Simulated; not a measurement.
# Hg4Eu4, r2SCAN: a self-consistent calculation at fixed positions

Program: an electronic-structure code (development build), plane waves with its own PAW datasets. The cell is strained, with displaced atoms. It was generated, and needn't be a real material.

## Input

Lengths are in Å, energies in eV and positions fractional. Keys for the starting density, mixing and convergence are left out.

```yaml
crystal:
  lattice:
    - [3.943044, 3.904841, -3.954266]
    - [-3.955685, 3.928304, 3.965087]
    - [3.920718, -0.00091, 3.93103]
  atoms:
    - { symbol: Hg, position: [0.266192, 0.278239, 0.478509] }
    - { symbol: Hg, position: [0.738628, 0.731335, 0.523288] }
    - { symbol: Hg, position: [0.494369, 0.006325, 0.00684] }
    - { symbol: Hg, position: [0.006519, 0.477101, 0.968172] }
    - { symbol: Eu, position: [0.963498, 0.957938, 0.00434] }
    - { symbol: Eu, position: [0.512268, 0.501766, 0.021458] }
    - { symbol: Eu, position: [0.738227, 0.246624, 0.504461] }
    - { symbol: Eu, position: [0.233481, 0.744529, 0.516498] }
kpoints:
  mp_grid: { grid: [3, 3, 3], shift: [0.0, 0.5, 0.5] }
magnetization:
  spin_polarized: false
scf:
  occupations: { method: fermi_dirac }
  lower_state_search: standard
hamiltonian:
  pseudopotentials: { kind: paw }
  xc: r2scan
basis:
  ecutwfc: 500
```

## Result

- Free energy: -90406.5871 eV per cell, -11300.8234 eV per atom (its zero depends on the PAW datasets)
- Energy extrapolated to zero smearing: -90406.2779 eV per cell
- Valence electrons: 148
- k-points at the start of the run: 14
- Spin: not polarised

Electrons near each atom are the smooth valence density's integral over a sphere (radii in Å: Hg 1.40, Eu 1.40). The spheres may overlap, only waves up to 11 Å⁻¹ are summed, and the values aren't ionic charges.

| Atom | Electrons |
|---|---|
| Hg 1 | 18.60 |
| Hg 2 | 18.65 |
| Hg 3 | 18.61 |
| Hg 4 | 18.62 |
| Eu 5 | 14.65 |
| Eu 6 | 14.66 |
| Eu 7 | 14.65 |
| Eu 8 | 14.65 |

Long-wave Fourier components of the smooth valence density, as its integral over the cell times exp(-iG·r), in electrons:

| h k l | d, Å | Re | Im |
|---|---|---|---|
| 0 1 0 | 6.429 | -5.81 | 0.84 |
| 1 0 0 | 6.404 | -3.02 | 3.16 |
| 1 -1 0 | 5.593 | 0.30 | -0.70 |
| 0 0 1 | 5.552 | -0.06 | 2.47 |
| 0 1 1 | 4.205 | 0.09 | -1.88 |
| 0 1 -1 | 4.199 | 9.55 | 2.81 |
| 1 0 -1 | 4.199 | 4.96 | -2.82 |
| 1 0 1 | 4.191 | -1.30 | 7.66 |
| 1 -1 -1 | 3.945 | -12.4 | 6.99 |
| 1 -1 1 | 3.935 | -13.1 | -4.19 |
| 1 1 0 | 3.917 | -14.2 | 7.10 |
| 1 -2 0 | 3.372 | -6.77 | -8.76 |
| 2 -1 0 | 3.361 | -1.02 | 8.02 |
| 0 2 0 | 3.214 | -0.77 | 7.99 |

This state isn't known to be the ground state.
